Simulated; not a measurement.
# Cs2Hg2PF5, a composed functional: a self-consistent calculation at fixed positions

Program: an electronic-structure code (development build), plane waves with its own PAW datasets. The cell is a crystal's, with a point defect. It was generated, and needn't be a real material.

## Input

Lengths are in Å, energies in eV and positions fractional. Keys for the starting density, mixing and convergence are left out.

```yaml
crystal:
  lattice:
    - [9.354019, -0.131497, 0.052817]
    - [-0.065748, 4.592434, -0.058825]
    - [0.026408, -0.058825, 4.627125]
  atoms:
    - { symbol: Cs, position: [0.995448, 0.989921, 0.987879] }
    - { symbol: Cs, position: [0.501745, 0.013046, 0.968643] }
    - { symbol: Hg, position: [0.247008, 0.536999, 0.493265] }
    - { symbol: Hg, position: [0.745615, 0.498174, 0.503914] }
    - { symbol: P, position: [0.00081, 0.493164, 0.50483] }
    - { symbol: F, position: [0.48679, 0.502019, 0.505976] }
    - { symbol: F, position: [0.249905, 0.998249, 0.47806] }
    - { symbol: F, position: [0.753649, 0.011023, 0.4737] }
    - { symbol: F, position: [0.252041, 0.492951, 0.00268] }
    - { symbol: F, position: [0.748504, 0.512206, 0.99511] }
kpoints:
  mp_grid: { grid: [2, 4, 4], shift: [0.0, 0.0, 0.0] }
magnetization:
  spin_polarized: false
scf:
  occupations: { method: fermi_dirac }
  lower_state_search: "off"
hamiltonian:
  pseudopotentials: { kind: paw }
  xc: { exchange: r2scan, correlation: pbe }
basis:
  ecutwfc: 500
```

## Result

- Free energy: -43831.7253 eV per cell, -4383.1725 eV per atom (its zero depends on the PAW datasets)
- Energy extrapolated to zero smearing: -43831.6445 eV per cell
- Valence electrons: 98
- k-points at the start of the run: 20
- Spin: not polarised

Electrons near each atom are the smooth valence density's integral over a sphere (radii in Å: Cs 1.40, Hg 1.40, P 1.39, F 0.96). The spheres may overlap, only waves up to 11 Å⁻¹ are summed, and the values aren't ionic charges.

| Atom | Electrons |
|---|---|
| Cs 1 | 6.70 |
| Cs 2 | 6.69 |
| Hg 3 | 18.59 |
| Hg 4 | 18.48 |
| P 5 | 4.52 |
| F 6 | 6.70 |
| F 7 | 6.72 |
| F 8 | 6.71 |
| F 9 | 6.70 |
| F 10 | 6.71 |

Long-wave Fourier components of the smooth valence density, as its integral over the cell times exp(-iG·r), in electrons:

| h k l | d, Å | Re | Im |
|---|---|---|---|
| 1 0 0 | 9.351 | -2.47 | -0.31 |
| 2 0 0 | 4.675 | -37.3 | 0.07 |
| 0 0 1 | 4.626 | -30.7 | -0.32 |
| 0 1 0 | 4.590 | -30.4 | 3.14 |
| 1 -1 0 | 4.167 | 0.28 | -0.25 |
| 1 0 1 | 4.164 | 2.02 | -0.05 |
| 1 0 -1 | 4.128 | 4.30 | 1.50 |
| 1 1 0 | 4.075 | 7.05 | 0.88 |
| 2 -1 0 | 3.322 | 25.7 | 3.51 |
| 2 0 1 | 3.306 | 25.8 | 3.38 |
| 0 1 -1 | 3.300 | 18.1 | -1.50 |
| 2 0 -1 | 3.271 | 25.5 | -2.91 |
| 2 1 0 | 3.230 | 25.2 | -2.18 |
| 0 1 1 | 3.218 | 17.7 | -3.37 |

This state isn't known to be the ground state.
